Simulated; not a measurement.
# Tl3S3As, r2SCAN: a self-consistent calculation at fixed positions

Program: an electronic-structure code (development build), plane waves with its own PAW datasets. The cell is a known structure type with other elements put in, at an estimated volume. It was generated, and needn't be a real material.

## Input

Lengths are in Å, energies in eV and positions fractional. Keys for the starting density, mixing and convergence are left out.

```yaml
crystal:
  lattice:
    - [4.754467, 2.744989, 2.278165]
    - [-4.754467, 2.744989, 2.278165]
    - [0.0, -5.489988, 2.278165]
  atoms:
    - { symbol: Tl, position: [0.2052, 0.2052, 0.5896] }
    - { symbol: Tl, position: [0.5896, 0.2052, 0.2052] }
    - { symbol: Tl, position: [0.2052, 0.5896, 0.2052] }
    - { symbol: S, position: [0.6532, 0.6532, 0.0376] }
    - { symbol: S, position: [0.0376, 0.6532, 0.6532] }
    - { symbol: S, position: [0.6532, 0.0376, 0.6532] }
    - { symbol: As, position: [0.745, 0.745, 0.745] }
kpoints:
  mp_grid: { grid: [4, 4, 4], shift: [0.5, 0.5, 0.5] }
magnetization:
  spin_polarized: false
scf:
  occupations: { method: fermi_dirac }
  lower_state_search: "off"
hamiltonian:
  pseudopotentials: { kind: paw }
  xc: r2scan
basis:
  ecutwfc: 500
```

## Result

- Free energy: -41958.6662 eV per cell, -5994.0952 eV per atom (its zero depends on the PAW datasets)
- Energy extrapolated to zero smearing: -41958.6455 eV per cell
- Valence electrons: 72
- k-points at the start of the run: 10
- Spin: not polarised

Electrons near each atom are the smooth valence density's integral over a sphere (radii in Å: Tl 1.40, S 1.32, As 1.40). The spheres may overlap, only waves up to 11 Å⁻¹ are summed, and the values aren't ionic charges.

| Atom | Electrons |
|---|---|
| Tl 1 | 11.19 |
| Tl 2 | 11.19 |
| Tl 3 | 11.19 |
| S 4 | 5.39 |
| S 5 | 5.39 |
| S 6 | 5.39 |
| As 7 | 14.63 |

Long-wave Fourier components of the smooth valence density, as its integral over the cell times exp(-iG·r), in electrons:

| h k l | d, Å | Re | Im |
|---|---|---|---|
| 0 0 1 | 5.259 | -4.21 | 5.10 |
| 0 1 0 | 5.259 | -4.21 | 5.10 |
| 1 0 0 | 5.259 | -4.21 | 5.10 |
| 1 -1 0 | 4.755 | 5.39 | 0.00 |
| 0 1 -1 | 4.755 | 5.39 | 0.00 |
| 1 0 -1 | 4.755 | 5.39 | 0.00 |
| 1 -1 1 | 3.527 | -4.57 | 21.9 |
| 1 -1 -1 | 3.527 | -4.57 | -21.9 |
| 1 1 -1 | 3.527 | -4.57 | 21.9 |
| 0 1 1 | 3.156 | -15.4 | 12.0 |
| 1 0 1 | 3.156 | -15.4 | 12.0 |
| 1 1 0 | 3.156 | -15.4 | 12.0 |
| 2 -1 0 | 2.833 | 6.90 | 8.67 |
| 0 1 -2 | 2.833 | 6.90 | -8.67 |

This state isn't known to be the ground state.
